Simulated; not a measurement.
# W2Se4, a composed functional: a self-consistent calculation at fixed positions

Program: an electronic-structure code (development build), plane waves with its own PAW datasets. The cell is strained, with displaced atoms. It was generated, and needn't be a real material.

## Input

Lengths are in Å, energies in eV and positions fractional. Keys for the starting density, mixing and convergence are left out.

```yaml
crystal:
  lattice:
    - [1.53339, 2.776478, 0.029388]
    - [-1.604202, 2.817362, 0.024472]
    - [0.01938, 0.122591, 12.835806]
  atoms:
    - { symbol: W, position: [0.277383, 0.367898, 0.247972] }
    - { symbol: W, position: [0.647734, 0.692813, 0.746943] }
    - { symbol: Se, position: [0.315555, 0.377093, 0.628283] }
    - { symbol: Se, position: [0.683068, 0.670654, 0.124111] }
    - { symbol: Se, position: [0.315646, 0.339154, 0.884646] }
    - { symbol: Se, position: [0.653863, 0.650657, 0.373694] }
kpoints:
  mp_grid: { grid: [7, 6, 2], shift: [0.0, 0.0, 0.0] }
magnetization:
  spin_polarized: false
scf:
  occupations: { method: fermi_dirac }
  lower_state_search: "off"
hamiltonian:
  pseudopotentials: { kind: paw }
  xc: { exchange: { slater: 0.35, rpbe: 0.65 }, correlation: pbe }
basis:
  ecutwfc: 420
```

## Result

- Free energy: -42268.1880 eV per cell, -7044.6980 eV per atom (its zero depends on the PAW datasets)
- Energy extrapolated to zero smearing: -42268.1876 eV per cell
- Valence electrons: 92
- k-points at the start of the run: 44
- Spin: not polarised

Electrons near each atom are the smooth valence density's integral over a sphere (radii in Å: W 1.40, Se 1.40). The spheres may overlap, only waves up to 11 Å⁻¹ are summed, and the values aren't ionic charges.

| Atom | Electrons |
|---|---|
| W 1 | 12.98 |
| W 2 | 12.83 |
| Se 3 | 15.56 |
| Se 4 | 15.48 |
| Se 5 | 15.20 |
| Se 6 | 15.44 |

Long-wave Fourier components of the smooth valence density, as its integral over the cell times exp(-iG·r), in electrons:

| h k l | d, Å | Re | Im |
|---|---|---|---|
| 0 0 1 | 12.834 | 0.94 | -0.49 |
| 0 0 2 | 6.417 | -22.8 | -0.86 |
| 0 0 3 | 4.278 | 2.92 | 1.02 |
| 0 0 4 | 3.208 | -29.1 | 4.03 |
| 1 1 0 | 2.796 | -27.1 | -0.09 |
| 0 1 0 | 2.766 | -30.7 | 2.82 |
| 1 1 1 | 2.743 | -18.1 | 1.72 |
| 1 1 -1 | 2.721 | 10.6 | -0.06 |
| 0 1 1 | 2.708 | 13.8 | -0.20 |
| 1 0 0 | 2.706 | -23.0 | -2.17 |
| 0 1 -1 | 2.701 | -10.4 | -2.06 |
| 1 0 1 | 2.655 | 14.6 | -1.28 |
| 1 0 -1 | 2.641 | -12.8 | 1.36 |
| 1 1 2 | 2.581 | 8.89 | 1.84 |

This state isn't known to be the ground state.
